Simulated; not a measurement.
# Li4Ga4Se8, r2SCAN: a self-consistent calculation at fixed positions

Program: an electronic-structure code (development build), plane waves with its own PAW datasets. The cell is a known structure type with other elements put in, then strained and with its atoms displaced. It was generated, and needn't be a real material.

## Input

Lengths are in Å, energies in eV and positions fractional. Keys for the starting density, mixing and convergence are left out.

```yaml
crystal:
  lattice:
    - [7.042271, -0.007145, -0.035957]
    - [-0.008628, 8.376775, -0.045334]
    - [-0.034407, -0.035924, 6.419551]
  atoms:
    - { symbol: Li, position: [0.41818, 0.11509, 0.113491] }
    - { symbol: Li, position: [0.597209, 0.863419, 0.629557] }
    - { symbol: Li, position: [0.060104, 0.658621, 0.620389] }
    - { symbol: Li, position: [0.93192, 0.372561, 0.125706] }
    - { symbol: Ga, position: [0.058625, 0.120081, 0.596506] }
    - { symbol: Ga, position: [0.912853, 0.873828, 0.098576] }
    - { symbol: Ga, position: [0.398275, 0.62346, 0.111165] }
    - { symbol: Ga, position: [0.553528, 0.354832, 0.613566] }
    - { symbol: Se, position: [0.110761, 0.631505, 0.010622] }
    - { symbol: Se, position: [0.885303, 0.369601, 0.52744] }
    - { symbol: Se, position: [0.388834, 0.145655, 0.522892] }
    - { symbol: Se, position: [0.608023, 0.877472, 0.014372] }
    - { symbol: Se, position: [0.069851, 0.126115, 0.98291] }
    - { symbol: Se, position: [0.932018, 0.875445, 0.489129] }
    - { symbol: Se, position: [0.430681, 0.608748, 0.451803] }
    - { symbol: Se, position: [0.573381, 0.382295, 0.989028] }
kpoints:
  mp_grid: { grid: [3, 2, 3], shift: [0.5, 0.0, 0.5] }
magnetization:
  spin_polarized: false
scf:
  occupations: { method: gaussian, width: 0.2431 }
  lower_state_search: "off"
hamiltonian:
  pseudopotentials: { kind: paw }
  xc: r2scan
basis:
  ecutwfc: 500
```

## Result

- Free energy: -59821.2469 eV per cell, -3738.8279 eV per atom (its zero depends on the PAW datasets)
- Energy extrapolated to zero smearing: -59821.2469 eV per cell
- Valence electrons: 192
- k-points at the start of the run: 10
- Spin: not polarised

Electrons near each atom are the smooth valence density's integral over a sphere (radii in Å: Li 1.40, Ga 1.40, Se 1.40). The spheres may overlap, only waves up to 11 Å⁻¹ are summed, and the values aren't ionic charges.

| Atom | Electrons |
|---|---|
| Li 1 | 2.71 |
| Li 2 | 2.67 |
| Li 3 | 2.85 |
| Li 4 | 2.72 |
| Ga 5 | 12.11 |
| Ga 6 | 12.13 |
| Ga 7 | 12.47 |
| Ga 8 | 12.28 |
| Se 9 | 15.32 |
| Se 10 | 15.11 |
| Se 11 | 15.27 |
| Se 12 | 15.23 |
| Se 13 | 15.12 |
| Se 14 | 15.22 |
| Se 15 | 15.25 |
| Se 16 | 15.12 |

Long-wave Fourier components of the smooth valence density, as the integral over the cell of the density times exp(-iG·r), in electrons:

| h k l | d, Å | Re | Im |
|---|---|---|---|
| 0 1 0 | 8.376 | -0.39 | -2.39 |
| 1 0 0 | 7.042 | 0.62 | -0.67 |
| 0 0 1 | 6.419 | 1.02 | -0.35 |
| 1 -1 0 | 5.396 | 30.0 | 0.55 |
| 1 1 0 | 5.385 | 30.0 | 7.41 |
| 0 1 -1 | 5.122 | -24.3 | 20.3 |
| 0 1 1 | 5.068 | 24.8 | 26.7 |
| 1 0 -1 | 4.769 | 2.26 | -3.59 |
| 1 0 1 | 4.719 | -3.02 | 2.54 |
| 0 2 0 | 4.188 | -4.06 | 0.53 |
| 1 1 -1 | 4.156 | -9.17 | 15.4 |
| 1 -1 -1 | 4.132 | -18.5 | 17.6 |
| 1 -1 1 | 4.128 | 9.67 | 16.1 |
| 1 1 1 | 4.095 | 6.64 | 9.22 |

This state isn't known to be the ground state.
